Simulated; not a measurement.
# Tl2Se4Al2, BLYP: a self-consistent calculation at fixed positions

Program: an electronic-structure code (development build), plane waves with its own PAW datasets. The cell is a known structure type with other elements put in, at an estimated volume, with no exact symmetry. It was generated, and needn't be a real material.

## Input

Lengths are in Å, energies in eV and positions fractional. Keys for the starting density, mixing and convergence are left out.

```yaml
crystal:
  lattice:
    - [-0.11866036, 0.0731149, 6.31632756]
    - [3.79219368, -4.04518592, 3.03489691]
    - [3.90889964, 4.04323152, -3.1874389]
  atoms:
    - { symbol: Tl, position: [0.239288, 0.00612, 0.987336] }
    - { symbol: Tl, position: [0.753705, 0.995003, 0.990018] }
    - { symbol: Se, position: [0.668147, 0.492743, 0.837821] }
    - { symbol: Se, position: [0.164581, 0.164723, 0.509481] }
    - { symbol: Se, position: [0.335721, 0.496873, 0.150722] }
    - { symbol: Se, position: [0.832717, 0.840294, 0.501644] }
    - { symbol: Al, position: [0.747791, 0.497372, 0.500527] }
    - { symbol: Al, position: [0.260181, 0.497854, 0.515434] }
kpoints:
  mp_grid: { grid: [4, 3, 3], shift: [0.5, 0.5, 0.0] }
magnetization:
  spin_polarized: false
scf:
  occupations: { method: cold, width: 0.0403 }
  lower_state_search: "off"
hamiltonian:
  pseudopotentials: { kind: paw }
  xc: blyp
basis:
  ecutwfc: 420
```

## Result

- Free energy: -45951.7317 eV per cell, -5743.9665 eV per atom (its zero depends on the PAW datasets)
- Energy extrapolated to zero smearing: -45951.7317 eV per cell
- Valence electrons: 96
- k-points at the start of the run: 18
- Spin: not polarised

Electrons near each atom are the smooth valence density's integral over a sphere (radii in Å: Tl 1.40, Se 1.40, Al 1.40). The spheres may overlap, only waves up to 11 Å⁻¹ are summed, and the values aren't ionic charges.

| Atom | Electrons |
|---|---|
| Tl 1 | 11.21 |
| Tl 2 | 11.21 |
| Se 3 | 15.14 |
| Se 4 | 15.11 |
| Se 5 | 15.06 |
| Se 6 | 15.08 |
| Al 7 | 2.14 |
| Al 8 | 2.12 |

Long-wave Fourier components of the smooth valence density, as its integral over the cell times exp(-iG·r), in electrons:

| h k l | d, Å | Re | Im |
|---|---|---|---|
| 0 0 1 | 5.599 | 4.83 | 3.19 |
| 0 1 0 | 5.599 | 4.00 | -1.28 |
| 1 0 0 | 5.049 | 0.82 | 0.30 |
| 1 0 -1 | 4.976 | -1.61 | -1.27 |
| 1 1 -1 | 4.938 | 0.64 | 0.54 |
| 1 1 0 | 4.791 | 1.46 | 0.40 |
| 0 1 -1 | 4.080 | -8.35 | -1.39 |
| 0 1 1 | 3.848 | -6.89 | 0.80 |
| 1 -1 0 | 3.183 | 35.2 | 0.05 |
| 2 1 -1 | 3.156 | 29.5 | 0.62 |
| 1 0 1 | 3.134 | -32.5 | -0.19 |
| 1 1 -2 | 3.127 | -32.1 | 0.54 |
| 1 -1 -1 | 3.107 | -31.4 | -0.57 |
| 1 0 -2 | 3.081 | 34.6 | -0.95 |

This state isn't known to be the ground state.
